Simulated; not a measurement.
# Ir2B2Sc, r2SCAN: a self-consistent calculation at fixed positions

Program: an electronic-structure code (development build), plane waves with its own PAW datasets. The cell is a known structure type with other elements put in, then strained and with its atoms displaced. It was generated, and needn't be a real material.

## Input

Lengths are in Å, energies in eV and positions fractional. Keys for the starting density, mixing and convergence are left out.

```yaml
crystal:
  lattice:
    - [0.081104, 2.989021, -0.000652]
    - [2.941834, 0.081104, -0.016394]
    - [1.546383, 1.53645, -6.393424]
  atoms:
    - { symbol: Ir, position: [0.390513, 0.371914, 0.254221] }
    - { symbol: Ir, position: [0.618746, 0.623028, 0.751145] }
    - { symbol: B, position: [0.733259, 0.238072, 0.509907] }
    - { symbol: B, position: [0.259567, 0.742813, 0.502584] }
    - { symbol: Sc, position: [0.003158, 0.987184, 0.998812] }
kpoints:
  mp_grid: { grid: [6, 6, 3], shift: [0.5, 0.0, 0.0] }
magnetization:
  spin_polarized: false
scf:
  occupations: { method: fermi_dirac, width: 0.0137 }
  lower_state_search: "off"
hamiltonian:
  pseudopotentials: { kind: paw }
  xc: r2scan
basis:
  ecutwfc: 500
```

## Result

- Free energy: -26351.9727 eV per cell, -5270.3945 eV per atom (its zero depends on the PAW datasets)
- Energy extrapolated to zero smearing: -26351.9716 eV per cell
- Valence electrons: 51
- k-points at the start of the run: 54
- Spin: not polarised

Electrons near each atom are the smooth valence density's integral over a sphere (radii in Å: Ir 1.40, B 1.15, Sc 1.40). The spheres may overlap, only waves up to 11 Å⁻¹ are summed, and the values aren't ionic charges.

| Atom | Electrons |
|---|---|
| Ir 1 | 16.51 |
| Ir 2 | 16.61 |
| B 3 | 3.21 |
| B 4 | 3.20 |
| Sc 5 | 10.32 |

Long-wave Fourier components of the smooth valence density, as its integral over the cell times exp(-iG·r), in electrons:

| h k l | d, Å | Re | Im |
|---|---|---|---|
| 0 0 1 | 6.385 | 4.26 | 0.27 |
| 0 0 2 | 3.192 | -11.6 | 0.58 |
| 1 0 0 | 2.907 | -8.59 | 0.31 |
| 1 0 1 | 2.907 | -6.18 | 0.48 |
| 0 1 1 | 2.870 | -7.26 | 0.55 |
| 0 1 0 | 2.857 | -7.22 | 0.29 |
| 1 0 -1 | 2.444 | 15.8 | -0.25 |
| 1 0 2 | 2.444 | 17.2 | -0.79 |
| 0 1 2 | 2.431 | 16.3 | 0.29 |
| 0 1 -1 | 2.406 | 16.0 | 0.72 |
| 1 1 1 | 2.154 | 16.1 | -0.15 |
| 0 0 3 | 2.128 | 3.85 | 0.20 |
| 1 1 2 | 2.046 | 4.20 | 0.37 |
| 1 -1 0 | 2.039 | 14.8 | -0.90 |

This state isn't known to be the ground state.
